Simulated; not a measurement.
# HgRu3N, r2SCAN with spin-orbit coupling: a self-consistent calculation at fixed positions

Program: an electronic-structure code (development build), plane waves with its own PAW datasets. The cell is a known structure type with other elements put in, then strained and with its atoms displaced. It was generated, and needn't be a real material.

## Input

Lengths are in Å, energies in eV and positions fractional. Keys for the starting density, mixing and convergence are left out.

```yaml
crystal:
  lattice:
    - [4.103073, -0.037178, -0.01018]
    - [-0.037178, 3.873497, 0.030503]
    - [-0.01018, 0.030503, 4.106762]
  atoms:
    - { symbol: Hg, position: [0.042832, 0.949665, 0.039888] }
    - { symbol: Ru, position: [0.979715, 0.492591, 0.536218], spin: 2, spin_axis: [0.99996, -0.00906, -0.00248] }
    - { symbol: Ru, position: [0.466485, 0.043548, 0.501365], spin: 2, spin_axis: [0.99996, -0.00906, -0.00248] }
    - { symbol: Ru, position: [0.489503, 0.482118, 0.014285], spin: 2, spin_axis: [0.99996, -0.00906, -0.00248] }
    - { symbol: "N", position: [0.509384, 0.48579, 0.458813] }
kpoints:
  mp_grid: { grid: [5, 5, 5], shift: [0.5, 0.5, 0.0] }
magnetization:
  noncollinear: true
  spin_orbit: true
scf:
  occupations: { method: fermi_dirac }
hamiltonian:
  pseudopotentials: { kind: paw_fr }
  xc: r2scan
basis:
  ecutwfc: 500
```

## Result

- Free energy: -31837.3882 eV per cell, -6367.4776 eV per atom (its zero depends on the PAW datasets)
- Energy extrapolated to zero smearing: -31837.3103 eV per cell
- Valence electrons: 73
- k-points at the start of the run: 125
- Spin: spinor wavefunctions
- Total spin moment of the cell: about (0.1, 0.0, 0.0) μB

Electrons near each atom are the smooth valence density's integral over a sphere (radii in Å: Hg 1.40, Ru 1.40, N 1.02). The spheres may overlap, only waves up to 11 Å⁻¹ are summed, and the values aren't ionic charges. The spin moments are the program's own, under a smooth weight round each atom that overlaps its neighbours', so an atom can show some of a neighbour's spin and they needn't add up to the total.

| Atom | Electrons | Spin moment (x, y, z), μB |
|---|---|---|
| Hg 1 | 18.97 | 0.00, 0.00, 0.00 |
| Ru 2 | 15.45 | 0.03, 0.00, 0.00 |
| Ru 3 | 15.95 | 0.03, 0.00, 0.00 |
| Ru 4 | 15.65 | 0.02, 0.00, 0.00 |
| N 5 | 5.56 | 0.01, 0.00, 0.00 |

Long-wave Fourier components of the smooth valence density, as its integral over the cell times exp(-iG·r), in electrons:

| h k l | d, Å | Re | Im |
|---|---|---|---|
| 0 0 1 | 4.106 | -0.69 | -3.08 |
| 1 0 0 | 4.103 | -0.94 | -5.61 |
| 0 1 0 | 3.873 | -1.63 | -0.78 |
| 1 0 -1 | 2.909 | 6.23 | -3.99 |
| 1 0 1 | 2.895 | 4.07 | -2.33 |
| 1 -1 0 | 2.843 | 4.90 | -12.6 |
| 0 1 1 | 2.839 | 5.83 | 2.64 |
| 0 1 -1 | 2.796 | 4.03 | 8.80 |
| 1 1 0 | 2.790 | 5.74 | 1.28 |
| 1 -1 -1 | 2.353 | 27.7 | 3.97 |
| 1 -1 1 | 2.322 | 24.6 | -6.08 |
| 1 1 1 | 2.316 | 28.5 | -2.96 |
| 1 1 -1 | 2.300 | 27.2 | 7.67 |
| 0 0 2 | 2.053 | 26.4 | -6.64 |

This state isn't known to be the ground state.
